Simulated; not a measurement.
# Ce4Rh4Sb4, PBE: a self-consistent calculation at fixed positions

Program: an electronic-structure code (development build), plane waves with its own PAW datasets. The cell is strained, with displaced atoms. It was generated, and needn't be a real material.

## Input

Lengths are in Å, energies in eV and positions fractional. Keys for the starting density, mixing and convergence are left out.

```yaml
crystal:
  lattice:
    - [7.611636, -0.130893, -0.115171]
    - [-0.081566, 4.75074, -0.096028]
    - [-0.122232, -0.163549, 8.020415]
  atoms:
    - { symbol: Ce, position: [0.007044, 0.281915, 0.737958] }
    - { symbol: Ce, position: [0.49979, 0.731453, 0.234727] }
    - { symbol: Ce, position: [0.538414, 0.262359, 0.805826] }
    - { symbol: Ce, position: [0.03328, 0.705957, 0.293224] }
    - { symbol: Rh, position: [0.299383, 0.28479, 0.431185] }
    - { symbol: Rh, position: [0.193576, 0.791693, 0.914342] }
    - { symbol: Rh, position: [0.777936, 0.22557, 0.066769] }
    - { symbol: Rh, position: [0.690925, 0.75203, 0.574557] }
    - { symbol: Sb, position: [0.225007, 0.257405, 0.10128] }
    - { symbol: Sb, position: [0.270573, 0.766719, 0.626816] }
    - { symbol: Sb, position: [0.68993, 0.187388, 0.440386] }
    - { symbol: Sb, position: [0.819885, 0.716143, 0.8772] }
kpoints:
  mp_grid: { grid: [3, 4, 3], shift: [0.5, 0.0, 0.5] }
magnetization:
  spin_polarized: false
scf:
  occupations: { method: fermi_dirac }
  lower_state_search: "off"
hamiltonian:
  pseudopotentials: { kind: paw }
  xc: pbe
basis:
  ecutwfc: 420
```

## Result

- Free energy: -77860.3635 eV per cell, -6488.3636 eV per atom (its zero depends on the PAW datasets)
- Energy extrapolated to zero smearing: -77860.0015 eV per cell
- Valence electrons: 176
- k-points at the start of the run: 19
- Spin: not polarised

Electrons near each atom are the smooth valence density's integral over a sphere (radii in Å: Ce 1.40, Rh 1.40, Sb 1.40). The spheres may overlap, only waves up to 11 Å⁻¹ are summed, and the values aren't ionic charges.

| Atom | Electrons |
|---|---|
| Ce 1 | 9.42 |
| Ce 2 | 9.31 |
| Ce 3 | 9.37 |
| Ce 4 | 9.28 |
| Rh 5 | 16.16 |
| Rh 6 | 16.39 |
| Rh 7 | 16.12 |
| Rh 8 | 16.39 |
| Sb 9 | 13.29 |
| Sb 10 | 13.33 |
| Sb 11 | 13.35 |
| Sb 12 | 13.36 |

Long-wave Fourier components of the smooth valence density, as its integral over the cell times exp(-iG·r), in electrons:

| h k l | d, Å | Re | Im |
|---|---|---|---|
| 0 0 1 | 8.012 | -0.95 | 8.20 |
| 1 0 0 | 7.606 | -1.10 | -1.70 |
| 1 0 -1 | 5.605 | 24.4 | -6.29 |
| 1 0 1 | 5.432 | 15.1 | 4.51 |
| 0 1 0 | 4.746 | 0.37 | 0.36 |
| 0 1 -1 | 4.159 | 23.2 | -4.41 |
| 1 -1 0 | 4.091 | -5.10 | -2.85 |
| 0 1 1 | 4.011 | -21.8 | -2.45 |
| 0 0 2 | 4.006 | 18.1 | 3.83 |
| 1 1 0 | 3.964 | 0.28 | 9.09 |
| 2 0 0 | 3.803 | -51.7 | -11.0 |
| 1 -1 1 | 3.672 | -0.84 | -13.5 |
| 1 1 -1 | 3.627 | 7.36 | -9.17 |
| 1 -1 -1 | 3.616 | -18.3 | -5.10 |

This state isn't known to be the ground state.
